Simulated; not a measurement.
# Bi2Cl4As2S2, r2SCAN: a self-consistent calculation at fixed positions

Program: an electronic-structure code (development build), plane waves with its own PAW datasets. The cell is a known structure type with other elements put in, then strained and with its atoms displaced. It was generated, and needn't be a real material.

## Input

Lengths are in Å, energies in eV and positions fractional. Keys for the starting density, mixing and convergence are left out.

```yaml
crystal:
  lattice:
    - [4.209634, -0.049323, -0.044627]
    - [2.184263, -6.627098, -0.026178]
    - [0.096663, -0.005197, -8.639714]
  atoms:
    - { symbol: Bi, position: [0.273854, 0.423881, 0.754505] }
    - { symbol: Bi, position: [0.742873, 0.586081, 0.256559] }
    - { symbol: Cl, position: [0.353464, 0.306567, 0.440767] }
    - { symbol: Cl, position: [0.623161, 0.731792, 0.945106] }
    - { symbol: Cl, position: [0.649395, 0.719949, 0.583935] }
    - { symbol: Cl, position: [0.351543, 0.300845, 0.067073] }
    - { symbol: As, position: [0.917215, 0.008674, 0.499738] }
    - { symbol: As, position: [0.000495, 0.967834, 0.989428] }
    - { symbol: S, position: [0.864571, 0.132067, 0.743321] }
    - { symbol: S, position: [0.057586, 0.867446, 0.251435] }
kpoints:
  mp_grid: { grid: [5, 3, 2], shift: [0.5, 0.0, 0.0] }
magnetization:
  spin_polarized: false
scf:
  occupations: { method: methfessel_paxton, width: 0.1506 }
  lower_state_search: "off"
hamiltonian:
  pseudopotentials: { kind: paw }
  xc: r2scan
basis:
  ecutwfc: 500
```

## Result

- Free energy: -40697.9909 eV per cell, -4069.7991 eV per atom (its zero depends on the PAW datasets)
- Energy extrapolated to zero smearing: -40697.9895 eV per cell
- Valence electrons: 100
- k-points at the start of the run: 16
- Spin: not polarised

Electrons near each atom are the smooth valence density's integral over a sphere (radii in Å: Bi 1.40, Cl 1.28, As 1.40, S 1.32). The spheres may overlap, only waves up to 11 Å⁻¹ are summed, and the values aren't ionic charges.

| Atom | Electrons |
|---|---|
| Bi 1 | 12.57 |
| Bi 2 | 12.54 |
| Cl 3 | 6.18 |
| Cl 4 | 6.18 |
| Cl 5 | 6.16 |
| Cl 6 | 6.16 |
| As 7 | 13.95 |
| As 8 | 13.83 |
| S 9 | 5.44 |
| S 10 | 5.41 |

Long-wave Fourier components of the smooth valence density, as its integral over the cell times exp(-iG·r), in electrons:

| h k l | d, Å | Re | Im |
|---|---|---|---|
| 0 0 1 | 8.638 | -0.13 | 1.36 |
| 0 1 0 | 6.601 | 5.60 | 3.17 |
| 0 1 1 | 5.247 | 9.36 | 4.55 |
| 0 1 -1 | 5.243 | -9.00 | 2.30 |
| 0 0 2 | 4.319 | 8.32 | 1.23 |
| 1 1 0 | 4.037 | 9.57 | 10.7 |
| 1 0 0 | 3.982 | 13.9 | 6.78 |
| 1 1 1 | 3.687 | -9.27 | -0.85 |
| 1 0 1 | 3.645 | 9.84 | -7.97 |
| 1 1 -1 | 3.628 | 10.8 | -4.79 |
| 0 1 2 | 3.615 | 30.5 | 1.35 |
| 0 1 -2 | 3.613 | 30.6 | 0.15 |
| 1 0 -1 | 3.589 | -8.39 | -4.90 |
| 0 2 0 | 3.300 | 14.9 | 4.98 |

This state isn't known to be the ground state.
